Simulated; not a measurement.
# SeIr, PBE0: a self-consistent calculation at fixed positions

Program: an electronic-structure code (development build), plane waves with its own PAW datasets. The cell is a known structure type with other elements put in, at an estimated volume. It was generated, and needn't be a real material.

## Input

Lengths are in Å, energies in eV and positions fractional. Keys for the starting density, mixing and convergence are left out.

```yaml
crystal:
  lattice:
    - [0.0, 2.73801062, 2.73801062]
    - [2.73801062, 0.0, 2.73801062]
    - [2.73801062, 2.73801062, 0.0]
  atoms:
    - { symbol: Se, position: [0.5, 0.5, 0.5] }
    - { symbol: Ir, position: [0.0, 0.0, 0.0], spin: 1.0 }
kpoints:
  mp_grid: { grid: [3, 3, 3], shift: [0, 0, 0] }
magnetization:
  spin_polarized: true
scf:
  occupations: { method: fermi_dirac }
hamiltonian:
  pseudopotentials: { kind: paw }
  xc: pbe0
basis:
  ecutwfc: 420
```

## Result

The hybrid ran on the mesh above. Its free energy and density were then corrected to a 6×6×6 mesh, by adding the change that a PBE run showed between the two meshes.

- Free energy: -17403.4130 eV per cell, -8701.7065 eV per atom (its zero depends on the PAW datasets)
- Valence electrons: 33
- k-points at the start of the run: 4
- Spin: collinear
- Total spin moment of the cell: about 0.1 μB

Electrons near each atom are the smooth valence density's integral over a sphere (radii in Å: Se 1.40, Ir 1.40). The spheres may overlap, only waves up to 11 Å⁻¹ are summed, and the values aren't ionic charges. The spin moments are the program's own, from other spheres that don't overlap.

| Atom | Electrons | Spin moment, μB |
|---|---|---|
| Se 1 | 14.98 | -0.06 |
| Ir 2 | 15.63 | 0.42 |

Long-wave Fourier components of the smooth valence density, as its integral over the cell times exp(-iG·r), in electrons:

| h k l | d, Å | Re | Im |
|---|---|---|---|
| 1 1 1 | 3.162 | -0.70 | 0.00 |
| 0 1 0 | 3.162 | -0.70 | 0.00 |
| 1 0 0 | 3.162 | -0.70 | 0.00 |
| 0 0 1 | 3.162 | -0.70 | 0.00 |
| 0 1 1 | 2.738 | 19.1 | 0.00 |
| 1 0 1 | 2.738 | 19.1 | 0.00 |
| 1 1 0 | 2.738 | 19.1 | 0.00 |
| 1 1 2 | 1.936 | 12.9 | 0.00 |
| 1 -1 0 | 1.936 | 12.9 | 0.00 |
| 0 1 -1 | 1.936 | 12.9 | 0.00 |
| 1 0 -1 | 1.936 | 12.9 | 0.00 |
| 1 2 1 | 1.936 | 12.9 | 0.00 |
| 2 1 1 | 1.936 | 12.9 | 0.00 |
| 0 2 1 | 1.651 | -2.55 | 0.00 |

This state isn't known to be the ground state.
